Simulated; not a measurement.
# Tm2Co4, a composed functional: a self-consistent calculation at fixed positions

Program: an electronic-structure code (development build), plane waves with its own PAW datasets. The cell is strained, with displaced atoms. It was generated, and needn't be a real material.

## Input

Lengths are in Å, energies in eV and positions fractional. Keys for the starting density, mixing and convergence are left out.

```yaml
crystal:
  lattice:
    - [0.003945, 3.616049, 3.595943]
    - [3.600747, 0.003146, 3.596742]
    - [3.605039, 3.62114, -0.001146]
  atoms:
    - { symbol: Tm, position: [0.982263, 0.026959, 0.996707] }
    - { symbol: Tm, position: [0.230872, 0.268645, 0.256786] }
    - { symbol: Co, position: [0.643084, 0.670425, 0.607218] }
    - { symbol: Co, position: [0.145951, 0.677923, 0.546143] }
    - { symbol: Co, position: [0.634118, 0.557128, 0.151865] }
    - { symbol: Co, position: [0.622554, 0.16538, 0.558763] }
kpoints:
  mp_grid: { grid: [4, 4, 4], shift: [0.0, 0.5, 0.5] }
magnetization:
  spin_polarized: false
scf:
  occupations: { method: fermi_dirac, width: 0.0581 }
  lower_state_search: "off"
hamiltonian:
  pseudopotentials: { kind: paw }
  xc: { exchange: pbe, correlation: lda }
basis:
  ecutwfc: 420
```

## Result

- Free energy: -46603.4611 eV per cell, -7767.2435 eV per atom (its zero depends on the PAW datasets)
- Energy extrapolated to zero smearing: -46603.2555 eV per cell
- Valence electrons: 114
- k-points at the start of the run: 32
- Spin: not polarised

Electrons near each atom are the smooth valence density's integral over a sphere (radii in Å: Tm 1.40, Co 1.39). The spheres may overlap, only waves up to 11 Å⁻¹ are summed, and the values aren't ionic charges.

| Atom | Electrons |
|---|---|
| Tm 1 | 21.18 |
| Tm 2 | 21.13 |
| Co 3 | 16.73 |
| Co 4 | 16.79 |
| Co 5 | 17.09 |
| Co 6 | 17.07 |

Long-wave Fourier components of the smooth valence density, as its integral over the cell times exp(-iG·r), in electrons:

| h k l | d, Å | Re | Im |
|---|---|---|---|
| 0 0 1 | 4.167 | -12.6 | -11.5 |
| 1 1 1 | 4.165 | 5.79 | -9.81 |
| 0 1 0 | 4.160 | -3.42 | -3.15 |
| 1 0 0 | 4.159 | 0.40 | 4.41 |
| 1 0 1 | 3.617 | 3.82 | 0.95 |
| 0 1 1 | 3.601 | -5.87 | -0.08 |
| 1 1 0 | 3.597 | 9.02 | -0.90 |
| 1 1 2 | 2.555 | 25.0 | 12.5 |
| 0 1 -1 | 2.551 | 28.0 | -16.0 |
| 2 1 1 | 2.550 | 29.0 | 11.7 |
| 1 -1 0 | 2.549 | 26.6 | -1.48 |
| 1 0 -1 | 2.545 | 29.2 | 2.00 |
| 1 2 1 | 2.545 | 27.1 | 5.33 |
| 1 0 2 | 2.181 | 28.1 | 26.5 |

This state isn't known to be the ground state.
